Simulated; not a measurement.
# Ag3BO3, revPBE0: a self-consistent calculation at fixed positions

Program: an electronic-structure code (development build), plane waves with its own PAW datasets. The cell is strained, with displaced atoms. It was generated, and needn't be a real material.

## Input

Lengths are in Å, energies in eV and positions fractional. Keys for the starting density, mixing and convergence are left out.

```yaml
crystal:
  lattice:
    - [4.994007, 2.884409, 1.161279]
    - [-4.988768, 2.883895, 1.139626]
    - [0.002175, -5.758175, 1.124838]
  atoms:
    - { symbol: Ag, position: [0.502608, 0.498805, 0.002104] }
    - { symbol: Ag, position: [0.004954, 0.497953, 0.502279] }
    - { symbol: Ag, position: [0.505302, 0.990629, 0.50463] }
    - { symbol: B, position: [0.01181, 0.005489, 0.01655] }
    - { symbol: O, position: [0.862121, 0.13179, 0.996895] }
    - { symbol: O, position: [0.997579, 0.864168, 0.137244] }
    - { symbol: O, position: [0.164589, 0.013545, 0.869107] }
kpoints:
  mp_grid: { grid: [3, 3, 3], shift: [0, 0, 0] }
magnetization:
  spin_polarized: false
scf:
  occupations: { method: cold, width: 0.0699 }
hamiltonian:
  pseudopotentials: { kind: paw }
  xc: revpbe0
basis:
  ecutwfc: 420
```

## Result

The hybrid ran on the mesh above. Its free energy and density were then corrected to a 6×6×6 mesh, by adding the change that a revPBE run showed between the two meshes.

- Free energy: -24652.1435 eV per cell, -3521.7348 eV per atom (its zero depends on the PAW datasets)
- Valence electrons: 78
- k-points at the start of the run: 14
- Spin: not polarised

Electrons near each atom are the smooth valence density's integral over a sphere (radii in Å: Ag 1.40, B 1.15, O 0.95). The spheres may overlap, only waves up to 11 Å⁻¹ are summed, and the values aren't ionic charges.

| Atom | Electrons |
|---|---|
| Ag 1 | 18.06 |
| Ag 2 | 18.02 |
| Ag 3 | 18.00 |
| B 4 | 5.19 |
| O 5 | 5.88 |
| O 6 | 5.93 |
| O 7 | 5.79 |

Long-wave Fourier components of the smooth valence density, as its integral over the cell times exp(-iG·r), in electrons:

| h k l | d, Å | Re | Im |
|---|---|---|---|
| 1 -1 0 | 4.991 | -7.82 | -1.36 |
| 1 0 -1 | 4.990 | -8.52 | 3.37 |
| 0 1 -1 | 4.990 | -7.81 | -4.19 |
| 1 0 0 | 3.192 | -1.78 | -0.23 |
| 0 1 0 | 3.184 | -1.01 | 0.15 |
| 0 0 1 | 3.178 | -0.99 | 0.23 |
| 2 -1 -1 | 2.882 | -14.6 | 1.97 |
| 1 -2 1 | 2.881 | -14.4 | -1.05 |
| 1 1 -2 | 2.881 | -14.7 | -0.14 |
| 1 1 -1 | 2.692 | 38.0 | 0.98 |
| 1 -1 1 | 2.686 | 38.8 | -3.20 |
| 1 -1 -1 | 2.676 | 38.7 | -0.96 |
| 2 -2 0 | 2.496 | 27.8 | -12.1 |
| 2 0 -2 | 2.495 | 29.0 | 9.45 |

This state isn't known to be the ground state.
